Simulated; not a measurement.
# Ge2O10Li2Ta2, PBE: a self-consistent calculation at fixed positions

Program: an electronic-structure code (development build), plane waves with its own PAW datasets. The cell is disordered. It was generated, and needn't be a real material.

## Input

Lengths are in Å, energies in eV and positions fractional. Keys for the starting density, mixing and convergence are left out.

```yaml
crystal:
  lattice:
    - [5.784285, -0.669309, 0.773881]
    - [-0.633105, 7.089582, -0.077036]
    - [-0.750312, 1.005171, 5.15066]
  atoms:
    - { symbol: Ge, position: [0.290041, 0.872949, 0.442869] }
    - { symbol: Ge, position: [0.742163, 0.220965, 0.806523] }
    - { symbol: O, position: [0.254075, 0.857806, 0.910103] }
    - { symbol: O, position: [0.585617, 0.010824, 0.160528] }
    - { symbol: O, position: [0.10081, 0.035373, 0.108349] }
    - { symbol: O, position: [0.007146, 0.076625, 0.653743] }
    - { symbol: O, position: [0.227734, 0.181239, 0.362227] }
    - { symbol: O, position: [0.754346, 0.899581, 0.850551] }
    - { symbol: O, position: [0.977765, 0.767816, 0.109014] }
    - { symbol: O, position: [0.46567, 0.686003, 0.94822] }
    - { symbol: O, position: [0.716207, 0.014903, 0.491641] }
    - { symbol: O, position: [0.461355, 0.401696, 0.239631] }
    - { symbol: Li, position: [0.944494, 0.635772, 0.736768] }
    - { symbol: Li, position: [0.635503, 0.698927, 0.347219] }
    - { symbol: Ta, position: [0.904717, 0.388766, 0.27139] }
    - { symbol: Ta, position: [0.309918, 0.386212, 0.728949] }
kpoints:
  mp_grid: { grid: [3, 3, 4], shift: [0.5, 0.5, 0.5] }
magnetization:
  spin_polarized: false
scf:
  occupations: { method: fermi_dirac }
  lower_state_search: "off"
hamiltonian:
  pseudopotentials: { kind: paw }
  xc: pbe
basis:
  ecutwfc: 420
```

## Result

- Free energy: -34503.1209 eV per cell, -2156.4451 eV per atom (its zero depends on the PAW datasets)
- Energy extrapolated to zero smearing: -34502.9162 eV per cell
- Valence electrons: 120
- k-points at the start of the run: 18
- Spin: not polarised

Electrons near each atom are the smooth valence density's integral over a sphere (radii in Å: Ge 1.40, O 0.95, Li 1.40, Ta 1.40). The spheres may overlap, only waves up to 11 Å⁻¹ are summed, and the values aren't ionic charges.

| Atom | Electrons |
|---|---|
| Ge 1 | 12.43 |
| Ge 2 | 12.65 |
| O 3 | 5.27 |
| O 4 | 5.39 |
| O 5 | 5.30 |
| O 6 | 5.36 |
| O 7 | 5.36 |
| O 8 | 5.29 |
| O 9 | 5.34 |
| O 10 | 5.28 |
| O 11 | 5.35 |
| O 12 | 5.34 |
| Li 13 | 2.61 |
| Li 14 | 2.69 |
| Ta 15 | 10.56 |
| Ta 16 | 10.53 |

Long-wave Fourier components of the smooth valence density, as its integral over the cell times exp(-iG·r), in electrons:

| h k l | d, Å | Re | Im |
|---|---|---|---|
| 0 1 0 | 6.846 | 18.0 | -7.93 |
| 1 0 0 | 5.752 | 1.26 | -3.17 |
| 0 0 1 | 5.204 | 1.46 | -0.39 |
| 1 -1 0 | 4.915 | -6.98 | 5.06 |
| 0 1 1 | 4.579 | 1.83 | 7.04 |
| 1 1 0 | 4.025 | 14.0 | -3.35 |
| 1 0 1 | 3.870 | -5.88 | 7.64 |
| 1 0 -1 | 3.848 | 5.61 | 9.84 |
| 1 -1 -1 | 3.830 | 15.1 | -2.38 |
| 0 1 -1 | 3.812 | -7.88 | 4.93 |
| 0 2 0 | 3.423 | -2.02 | 18.2 |
| 1 1 1 | 3.377 | -9.65 | 18.1 |
| 1 -1 1 | 3.361 | -10.6 | 1.23 |
| 1 -2 0 | 3.240 | -13.7 | 3.65 |

This state isn't known to be the ground state.
